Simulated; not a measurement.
# O3SC4H2Li2, r2SCAN: a self-consistent calculation at fixed positions

Program: an electronic-structure code (development build), plane waves with its own PAW datasets. The cell is a crystal's, with a point defect. It was generated, and needn't be a real material.

## Input

Lengths are in Å, energies in eV and positions fractional. Keys for the starting density, mixing and convergence are left out.

```yaml
crystal:
  lattice:
    - [3.460562, -0.07672, -0.023682]
    - [0.89175, 5.076097, 0.004162]
    - [0.367156, 1.752257, 7.556382]
  atoms:
    - { symbol: O, position: [0.90027, 0.810049, 0.721496] }
    - { symbol: O, position: [0.129546, 0.176371, 0.272668] }
    - { symbol: S, position: [0.59206, 0.282593, 0.643573] }
    - { symbol: O, position: [0.404869, 0.73533, 0.360179] }
    - { symbol: C, position: [0.792199, 0.067097, 0.754685] }
    - { symbol: C, position: [0.194882, 0.90486, 0.244966] }
    - { symbol: C, position: [0.867707, 0.097454, 0.924678] }
    - { symbol: C, position: [0.12287, 0.895185, 0.071716] }
    - { symbol: H, position: [0.836345, 0.324524, 0.94748] }
    - { symbol: H, position: [0.141307, 0.667833, 0.054509] }
    - { symbol: Li, position: [0.444011, 0.688287, 0.622252] }
    - { symbol: Li, position: [0.501175, 0.324845, 0.379169] }
kpoints:
  mp_grid: { grid: [5, 4, 3], shift: [0.5, 0.5, 0.5] }
magnetization:
  spin_polarized: false
scf:
  occupations: { method: fermi_dirac, width: 0.0794 }
  lower_state_search: "off"
hamiltonian:
  pseudopotentials: { kind: paw }
  xc: r2scan
basis:
  ecutwfc: 500
```

## Result

- Free energy: -4056.0276 eV per cell, -338.0023 eV per atom (its zero depends on the PAW datasets)
- Energy extrapolated to zero smearing: -4056.0275 eV per cell
- Valence electrons: 48
- k-points at the start of the run: 30
- Spin: not polarised

Electrons near each atom are the smooth valence density's integral over a sphere (radii in Å: O 0.95, S 1.32, C 1.06, H 0.66, Li 1.40). The spheres may overlap, only waves up to 11 Å⁻¹ are summed, and the values aren't ionic charges.

| Atom | Electrons |
|---|---|
| O 1 | 5.80 |
| O 2 | 5.75 |
| S 3 | 6.54 |
| O 4 | 5.98 |
| C 5 | 5.33 |
| C 6 | 5.18 |
| C 7 | 4.28 |
| C 8 | 4.32 |
| H 9 | 0.73 |
| H 10 | 0.75 |
| Li 11 | 3.48 |
| Li 12 | 3.48 |

Long-wave Fourier components of the smooth valence density, as its integral over the cell times exp(-iG·r), in electrons:

| h k l | d, Å | Re | Im |
|---|---|---|---|
| 0 0 1 | 7.555 | -4.17 | -0.24 |
| 0 1 0 | 4.960 | 10.9 | 1.85 |
| 0 1 1 | 4.664 | 5.20 | -1.14 |
| 0 0 2 | 3.778 | -11.9 | 1.12 |
| 0 1 -1 | 3.770 | 5.59 | -0.95 |
| 1 0 0 | 3.422 | 2.52 | -1.92 |
| 0 1 2 | 3.404 | -3.54 | -0.29 |
| 1 0 1 | 3.118 | -5.64 | 2.64 |
| 1 0 -1 | 3.116 | 24.1 | -0.24 |
| 1 1 0 | 3.033 | 12.6 | -0.29 |
| 1 1 1 | 2.962 | -12.7 | 0.74 |
| 0 1 -2 | 2.720 | -6.80 | -0.39 |
| 1 1 -1 | 2.687 | 12.5 | 1.16 |
| 1 -1 0 | 2.641 | 4.06 | 0.85 |

This state isn't known to be the ground state.
